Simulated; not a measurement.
# As2Hf2Be2, r2SCAN: a self-consistent calculation at fixed positions

Program: an electronic-structure code (development build), plane waves with its own PAW datasets. The cell is a known structure type with other elements put in, at an estimated volume. It was generated, and needn't be a real material.

## Input

Lengths are in Å, energies in eV and positions fractional. Keys for the starting density, mixing and convergence are left out.

```yaml
crystal:
  lattice:
    - [3.962484, 0.0, 0.0]
    - [0.0, 3.962484, 0.0]
    - [0.0, 0.0, 6.573136]
  atoms:
    - { symbol: As, position: [0.0, 0.5, 0.7783] }
    - { symbol: As, position: [0.5, 0.0, 0.2217] }
    - { symbol: Hf, position: [0.0, 0.5, 0.353] }
    - { symbol: Hf, position: [0.5, 0.0, 0.647] }
    - { symbol: Be, position: [0.0, 0.0, 0.0] }
    - { symbol: Be, position: [0.5, 0.5, 0.0] }
kpoints:
  mp_grid: { grid: [5, 5, 3], shift: [0.0, 0.0, 0.5] }
magnetization:
  spin_polarized: false
scf:
  occupations: { method: fermi_dirac }
  lower_state_search: "off"
hamiltonian:
  pseudopotentials: { kind: paw }
  xc: r2scan
basis:
  ecutwfc: 500
```

## Result

- Free energy: -41382.9878 eV per cell, -6897.1646 eV per atom (its zero depends on the PAW datasets)
- Energy extrapolated to zero smearing: -41382.9273 eV per cell
- Valence electrons: 86
- k-points at the start of the run: 12
- Spin: not polarised

Electrons near each atom are the smooth valence density's integral over a sphere (radii in Å: As 1.40, Hf 1.40, Be 1.31). The spheres may overlap, only waves up to 11 Å⁻¹ are summed, and the values aren't ionic charges.

| Atom | Electrons |
|---|---|
| As 1 | 14.27 |
| As 2 | 14.27 |
| Hf 3 | 23.83 |
| Hf 4 | 23.83 |
| Be 5 | 1.76 |
| Be 6 | 1.76 |

Long-wave Fourier components of the smooth valence density, as its integral over the cell times exp(-iG·r), in electrons:

| h k l | d, Å | Re | Im |
|---|---|---|---|
| 0 0 1 | 6.573 | -20.6 | 0.00 |
| 0 1 1 | 3.394 | 0.00 | 8.48 |
| 0 1 -1 | 3.394 | 0.00 | -8.48 |
| 1 0 1 | 3.394 | 0.00 | -8.48 |
| 1 0 -1 | 3.394 | 0.00 | 8.48 |
| 0 0 2 | 3.287 | -28.4 | 0.00 |
| 1 1 0 | 2.802 | -51.5 | 0.00 |
| 1 -1 0 | 2.802 | -51.5 | 0.00 |
| 1 1 1 | 2.578 | 16.0 | 0.00 |
| 1 1 -1 | 2.578 | 16.0 | 0.00 |
| 1 -1 1 | 2.578 | 16.0 | 0.00 |
| 1 -1 -1 | 2.578 | 16.0 | 0.00 |
| 0 1 2 | 2.530 | 0.00 | -35.5 |
| 0 1 -2 | 2.530 | 0.00 | 35.5 |

This state isn't known to be the ground state.
